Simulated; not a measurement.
# S4Na8, LDA: a self-consistent calculation at fixed positions

Program: an electronic-structure code (development build), plane waves with its own PAW datasets. The cell is disordered. It was generated, and needn't be a real material.

## Input

Lengths are in Å, energies in eV and positions fractional. Keys for the starting density, mixing and convergence are left out.

```yaml
crystal:
  lattice:
    - [7.044972, 0.054311, -0.441768]
    - [0.829842, 6.218749, 0.131346]
    - [0.003628, -1.730858, 7.164142]
  atoms:
    - { symbol: S, position: [0.526958, 0.991107, 0.340614] }
    - { symbol: S, position: [0.914142, 0.27241, 0.622268] }
    - { symbol: S, position: [0.768764, 0.255795, 0.904908] }
    - { symbol: S, position: [0.346452, 0.489289, 0.306844] }
    - { symbol: Na, position: [0.508287, 0.634721, 0.024401] }
    - { symbol: Na, position: [0.816958, 0.46031, 0.311095] }
    - { symbol: Na, position: [0.172592, 0.915132, 0.455235] }
    - { symbol: Na, position: [0.082929, 0.495996, 0.95205] }
    - { symbol: Na, position: [0.427073, 0.135717, 0.005957] }
    - { symbol: Na, position: [0.394287, 0.332101, 0.635964] }
    - { symbol: Na, position: [0.584653, 0.782316, 0.646517] }
    - { symbol: Na, position: [0.851114, 0.945636, 0.130367] }
kpoints:
  mp_grid: { grid: [3, 3, 3], shift: [0.5, 0.5, 0.5] }
magnetization:
  spin_polarized: false
scf:
  occupations: { method: fermi_dirac }
  lower_state_search: "off"
hamiltonian:
  pseudopotentials: { kind: paw }
  xc: lda
basis:
  ecutwfc: 420
```

## Result

- Free energy: -15216.3486 eV per cell, -1268.0291 eV per atom (its zero depends on the PAW datasets)
- Energy extrapolated to zero smearing: -15216.2552 eV per cell
- Valence electrons: 96
- k-points at the start of the run: 14
- Spin: not polarised

Electrons near each atom are the smooth valence density's integral over a sphere (radii in Å: S 1.32, Na 1.40). The spheres may overlap, only waves up to 11 Å⁻¹ are summed, and the values aren't ionic charges.

| Atom | Electrons |
|---|---|
| S 1 | 5.17 |
| S 2 | 5.13 |
| S 3 | 5.18 |
| S 4 | 5.13 |
| Na 5 | 8.36 |
| Na 6 | 8.22 |
| Na 7 | 8.29 |
| Na 8 | 8.28 |
| Na 9 | 8.33 |
| Na 10 | 8.28 |
| Na 11 | 8.24 |
| Na 12 | 8.28 |

Long-wave Fourier components of the smooth valence density, as its integral over the cell times exp(-iG·r), in electrons:

| h k l | d, Å | Re | Im |
|---|---|---|---|
| 0 0 1 | 7.198 | 4.21 | -5.34 |
| 1 0 0 | 6.987 | -13.3 | 3.02 |
| 0 1 0 | 6.082 | -4.63 | -4.65 |
| 0 1 -1 | 5.204 | -11.8 | 1.39 |
| 1 0 -1 | 5.101 | -4.34 | 9.50 |
| 1 0 1 | 4.931 | 2.95 | 0.95 |
| 1 1 0 | 4.910 | -3.91 | -2.16 |
| 1 1 -1 | 4.471 | -6.40 | 15.6 |
| 1 -1 0 | 4.321 | -0.89 | 5.07 |
| 0 1 1 | 4.235 | 1.13 | -5.70 |
| 1 -1 1 | 3.929 | -9.60 | 9.36 |
| 1 1 1 | 3.739 | -4.91 | 5.79 |
| 0 0 2 | 3.599 | 14.6 | -5.70 |
| 1 -1 -1 | 3.515 | 4.18 | 6.22 |

This state isn't known to be the ground state.
